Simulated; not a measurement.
# Ge2Fe2Y, PBE with spin-orbit coupling: a self-consistent calculation at fixed positions

Program: an electronic-structure code (development build), plane waves with its own PAW datasets. The cell is a known structure type with other elements put in, then strained and with its atoms displaced. It was generated, and needn't be a real material.

## Input

Lengths are in Å, energies in eV and positions fractional. Keys for the starting density, mixing and convergence are left out.

```yaml
crystal:
  lattice:
    - [0.041356, 3.962125, 0.091375]
    - [4.039459, 0.041356, 0.096591]
    - [1.912876, 1.881097, -5.140246]
  atoms:
    - { symbol: Ge, position: [0.412412, 0.390021, 0.264854] }
    - { symbol: Ge, position: [0.679766, 0.629609, 0.767621] }
    - { symbol: Fe, position: [0.757405, 0.245988, 0.487311], spin: 4, spin_axis: [0.32991, 0.32442, -0.88652] }
    - { symbol: Fe, position: [0.264005, 0.808368, 0.496219], spin: -4, spin_axis: [0.32991, 0.32442, -0.88652] }
    - { symbol: "Y", position: [0.023973, 0.073296, 0.914803] }
kpoints:
  mp_grid: { grid: [5, 5, 4], shift: [0.5, 0.5, 0.5] }
magnetization:
  noncollinear: true
  spin_orbit: true
scf:
  occupations: { method: fermi_dirac, width: 0.0444 }
hamiltonian:
  pseudopotentials: { kind: paw_fr }
  xc: pbe
basis:
  ecutwfc: 420
```

## Result

- Free energy: -21401.8601 eV per cell, -4280.3720 eV per atom (its zero depends on the PAW datasets)
- Energy extrapolated to zero smearing: -21401.8447 eV per cell
- Valence electrons: 71
- k-points at the start of the run: 100
- Spin: spinor wavefunctions
- Total spin moment of the cell: about (-2.2, 0.2, 0.2) μB

Electrons near each atom are the smooth valence density's integral over a sphere (radii in Å: Ge 1.40, Fe 1.40, Y 1.40). The spheres may overlap, only waves up to 11 Å⁻¹ are summed, and the values aren't ionic charges. The spin moments are the program's own, under a smooth weight round each atom that overlaps its neighbours', so an atom can show some of a neighbour's spin and they needn't add up to the total.

| Atom | Electrons | Spin moment (x, y, z), μB |
|---|---|---|
| Ge 1 | 13.47 | 0.00, 0.00, 0.00 |
| Ge 2 | 13.38 | 0.02, 0.00, 0.00 |
| Fe 3 | 16.02 | -1.19, 0.11, 0.10 |
| Fe 4 | 15.92 | -1.04, 0.08, 0.09 |
| Y 5 | 8.99 | 0.03, 0.00, 0.00 |

Long-wave Fourier components of the smooth valence density, as the integral over the cell of the density times exp(-iG·r), in electrons:

| h k l | d, Å | Re | Im |
|---|---|---|---|
| 0 0 1 | 5.226 | -21.1 | 2.77 |
| 0 1 0 | 3.826 | -4.97 | -2.86 |
| 1 0 0 | 3.759 | -7.88 | 3.22 |
| 0 1 1 | 3.706 | -13.8 | 3.59 |
| 1 0 1 | 3.647 | -7.66 | 8.56 |
| 1 1 1 | 2.853 | 0.58 | -4.62 |
| 1 -1 0 | 2.799 | 1.05 | -5.02 |
| 0 1 -1 | 2.701 | 11.3 | -2.56 |
| 1 0 -1 | 2.676 | 16.5 | -5.37 |
| 0 0 2 | 2.613 | 5.33 | 9.67 |
| 0 1 2 | 2.577 | 20.9 | -1.23 |
| 1 1 0 | 2.577 | 22.9 | -7.11 |
| 1 0 2 | 2.558 | 11.0 | -2.16 |
| 1 -1 1 | 2.469 | 23.8 | 5.57 |

This state isn't known to be the ground state.
